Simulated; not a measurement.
# NaGdO2, r2SCAN with spin-orbit coupling: a self-consistent calculation at fixed positions

Program: an electronic-structure code (development build), plane waves with its own PAW datasets. The cell is a known structure type with other elements put in, then strained and with its atoms displaced. It was generated, and needn't be a real material.

## Input

Lengths are in Å, energies in eV and positions fractional. Keys for the starting density, mixing and convergence are left out.

```yaml
crystal:
  lattice:
    - [1.817992, 3.10204, -0.096012]
    - [-1.698686, 3.033159, 0.029757]
    - [-1.944025, 0.925565, 5.766614]
  atoms:
    - { symbol: Na, position: [0.544571, 0.983777, 0.494614] }
    - { symbol: Gd, position: [0.990195, 0.063467, 0.986461], spin: 7, spin_axis: [-0.31582, 0.15036, 0.93683] }
    - { symbol: O, position: [0.267214, 0.48591, 0.804007] }
    - { symbol: O, position: [0.726964, 0.552521, 0.192142] }
kpoints:
  mp_grid: { grid: [6, 6, 3], shift: [0.5, 0.5, 0.0] }
magnetization:
  noncollinear: true
  spin_orbit: true
scf:
  occupations: { method: gaussian, width: 0.2184 }
hamiltonian:
  pseudopotentials: { kind: paw_fr }
  xc: r2scan
basis:
  ecutwfc: 500
```

## Result

- Free energy: -11959.2731 eV per cell, -2989.8183 eV per atom (its zero depends on the PAW datasets)
- Energy extrapolated to zero smearing: -11959.2731 eV per cell
- Valence electrons: 39
- k-points at the start of the run: 108
- Spin: spinor wavefunctions
- Total spin moment of the cell: about (-2.2, 1.1, 6.5) μB

Electrons near each atom are the smooth valence density's integral over a sphere (radii in Å: Na 1.40, Gd 1.40, O 0.95). The spheres may overlap, only waves up to 11 Å⁻¹ are summed, and the values aren't ionic charges. The spin moments are the program's own, under a smooth weight round each atom that overlaps its neighbours', so an atom can show some of a neighbour's spin and they needn't add up to the total.

| Atom | Electrons | Spin moment (x, y, z), μB |
|---|---|---|
| Na 1 | 8.24 | 0.00, 0.00, 0.00 |
| Gd 2 | 15.88 | -2.11, 1.00, 6.25 |
| O 3 | 5.72 | -0.05, 0.02, 0.15 |
| O 4 | 5.68 | -0.04, 0.02, 0.11 |

Long-wave Fourier components of the smooth valence density, as its integral over the cell times exp(-iG·r), in electrons:

| h k l | d, Å | Re | Im |
|---|---|---|---|
| 0 0 1 | 5.703 | 10.8 | 1.01 |
| 1 1 0 | 3.028 | 2.57 | -2.21 |
| 1 0 0 | 3.008 | 2.87 | 2.47 |
| 1 0 -1 | 2.981 | 7.71 | -2.36 |
| 0 1 1 | 2.977 | 1.96 | -3.96 |
| 1 1 1 | 2.868 | 7.62 | -2.67 |
| 0 0 2 | 2.852 | 9.61 | 2.00 |
| 0 1 0 | 2.784 | 6.98 | -2.11 |
| 0 1 2 | 2.515 | 21.7 | -1.63 |
| 1 1 -1 | 2.515 | 21.3 | -5.75 |
| 1 0 1 | 2.425 | 21.1 | -0.01 |
| 1 0 -2 | 2.383 | -1.45 | 1.17 |
| 1 1 2 | 2.261 | -2.18 | -0.34 |
| 0 1 -1 | 2.199 | -2.66 | -3.40 |

This state isn't known to be the ground state.
